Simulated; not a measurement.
# Ba2CuN3, a composed functional: a self-consistent calculation at fixed positions

Program: an electronic-structure code (development build), plane waves with its own PAW datasets. The cell is a known structure type with other elements put in, at an estimated volume. It was generated, and needn't be a real material.

## Input

Lengths are in Å, energies in eV and positions fractional. Keys for the starting density, mixing and convergence are left out.

```yaml
crystal:
  lattice:
    - [0.0, 0.0, 3.898146]
    - [0.0, -4.145882, 0.0]
    - [6.775164, 2.072941, -1.949073]
  atoms:
    - { symbol: Ba, position: [0.3539, 0.3539, 0.7078] }
    - { symbol: Ba, position: [0.6461, 0.6461, 0.2922] }
    - { symbol: Cu, position: [0.0, 0.0, 0.0], spin: 1.0 }
    - { symbol: "N", position: [0.0, 0.5, 0.0] }
    - { symbol: "N", position: [0.1519, 0.1519, 0.3038] }
    - { symbol: "N", position: [0.8481, 0.8481, 0.6962] }
kpoints:
  mp_grid: { grid: [3, 3, 2], shift: [0, 0, 0] }
magnetization:
  spin_polarized: true
scf:
  occupations: { method: fermi_dirac }
hamiltonian:
  pseudopotentials: { kind: paw }
  xc: { exchange: pbe, correlation: pbe, exx: { coeff: 0.105 } }
basis:
  ecutwfc: 420
```

## Result

The hybrid ran on the mesh above. Its free energy and density were then corrected to a 5×5×3 mesh, by adding the change that a PBE run showed between the two meshes.

- Free energy: -19676.9813 eV per cell, -3279.4969 eV per atom (its zero depends on the PAW datasets)
- Valence electrons: 54
- k-points at the start of the run: 10
- Spin: collinear
- Total spin moment of the cell: about 2.4 μB

Electrons near each atom are the smooth valence density's integral over a sphere (radii in Å: Ba 1.40, Cu 1.40, N 1.02). The spheres may overlap, only waves up to 11 Å⁻¹ are summed, and the values aren't ionic charges. The spin moments are the program's own, from other spheres that don't overlap.

| Atom | Electrons | Spin moment, μB |
|---|---|---|
| Ba 1 | 7.42 | 0.04 |
| Ba 2 | 7.42 | 0.04 |
| Cu 3 | 18.75 | 0.07 |
| N 4 | 4.59 | 0.63 |
| N 5 | 4.57 | 0.69 |
| N 6 | 4.57 | 0.69 |

Long-wave Fourier components of the smooth valence density, as its integral over the cell times exp(-iG·r), in electrons:

| h k l | d, Å | Re | Im |
|---|---|---|---|
| 0 0 1 | 6.775 | 15.3 | 0.00 |
| 0 1 0 | 3.965 | 10.4 | 0.00 |
| 0 1 -1 | 3.965 | 10.4 | 0.00 |
| 1 0 0 | 3.746 | 18.4 | 0.00 |
| 1 0 -1 | 3.746 | 18.4 | 0.00 |
| 0 0 2 | 3.388 | 5.73 | 0.00 |
| 0 1 1 | 3.054 | 10.8 | 0.00 |
| 0 1 -2 | 3.054 | 10.8 | 0.00 |
| 1 0 1 | 2.951 | 17.5 | 0.00 |
| 1 0 -2 | 2.951 | 17.5 | 0.00 |
| 1 1 -1 | 2.840 | 23.7 | 0.00 |
| 1 -1 0 | 2.840 | 23.7 | 0.00 |
| 1 1 0 | 2.619 | 7.21 | 0.00 |
| 1 1 -2 | 2.619 | 7.22 | 0.00 |

This state isn't known to be the ground state.
